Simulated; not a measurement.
# Ta2B4, r2SCAN: a self-consistent calculation at fixed positions

Program: an electronic-structure code (development build), plane waves with its own PAW datasets. The cell is strained, with displaced atoms. It was generated, and needn't be a real material.

## Input

Lengths are in Å, energies in eV and positions fractional. Keys for the starting density, mixing and convergence are left out.

```yaml
crystal:
  lattice:
    - [4.748894, 2.732415, -0.012501]
    - [-1.596736, 2.756269, -0.013472]
    - [0.000505, -0.015907, 3.295907]
  atoms:
    - { symbol: Ta, position: [0.998023, 0.986871, 0.019129] }
    - { symbol: Ta, position: [0.499568, 0.497653, 0.994239] }
    - { symbol: B, position: [0.162304, 0.491623, 0.500766] }
    - { symbol: B, position: [0.670069, 0.000412, 0.489377] }
    - { symbol: B, position: [0.330354, 0.979479, 0.501126] }
    - { symbol: B, position: [0.831661, 0.495593, 0.507711] }
kpoints:
  mp_grid: { grid: [4, 6, 6], shift: [0.5, 0.5, 0.0] }
magnetization:
  spin_polarized: false
scf:
  occupations: { method: fermi_dirac }
  lower_state_search: "off"
hamiltonian:
  pseudopotentials: { kind: paw }
  xc: r2scan
basis:
  ecutwfc: 500
```

## Result

- Free energy: -20518.7465 eV per cell, -3419.7911 eV per atom (its zero depends on the PAW datasets)
- Energy extrapolated to zero smearing: -20518.7133 eV per cell
- Valence electrons: 38
- k-points at the start of the run: 72
- Spin: not polarised

Electrons near each atom are the smooth valence density's integral over a sphere (radii in Å: Ta 1.40, B 1.15). The spheres may overlap, only waves up to 11 Å⁻¹ are summed, and the values aren't ionic charges.

| Atom | Electrons |
|---|---|
| Ta 1 | 11.51 |
| Ta 2 | 11.48 |
| B 3 | 3.31 |
| B 4 | 3.30 |
| B 5 | 3.28 |
| B 6 | 3.34 |

Long-wave Fourier components of the smooth valence density, as the integral over the cell of the density times exp(-iG·r), in electrons:

| h k l | d, Å | Re | Im |
|---|---|---|---|
| 1 0 0 | 5.479 | 0.12 | 0.15 |
| 0 0 1 | 3.296 | 8.28 | -0.64 |
| 0 1 0 | 3.185 | -0.04 | 0.56 |
| 1 0 -1 | 2.830 | -0.16 | 0.95 |
| 1 0 1 | 2.818 | -0.06 | -0.88 |
| 1 -1 0 | 2.757 | 9.23 | -0.37 |
| 1 1 0 | 2.750 | 9.43 | 0.52 |
| 2 0 0 | 2.739 | 9.21 | 0.14 |
| 0 1 -1 | 2.300 | -0.07 | 1.08 |
| 0 1 1 | 2.281 | 0.02 | -0.55 |
| 1 1 -1 | 2.122 | 8.75 | 0.82 |
| 1 -1 1 | 2.120 | 9.06 | -0.69 |
| 2 0 -1 | 2.111 | 8.97 | 0.45 |
| 1 -1 -1 | 2.110 | 8.86 | -0.05 |

This state isn't known to be the ground state.
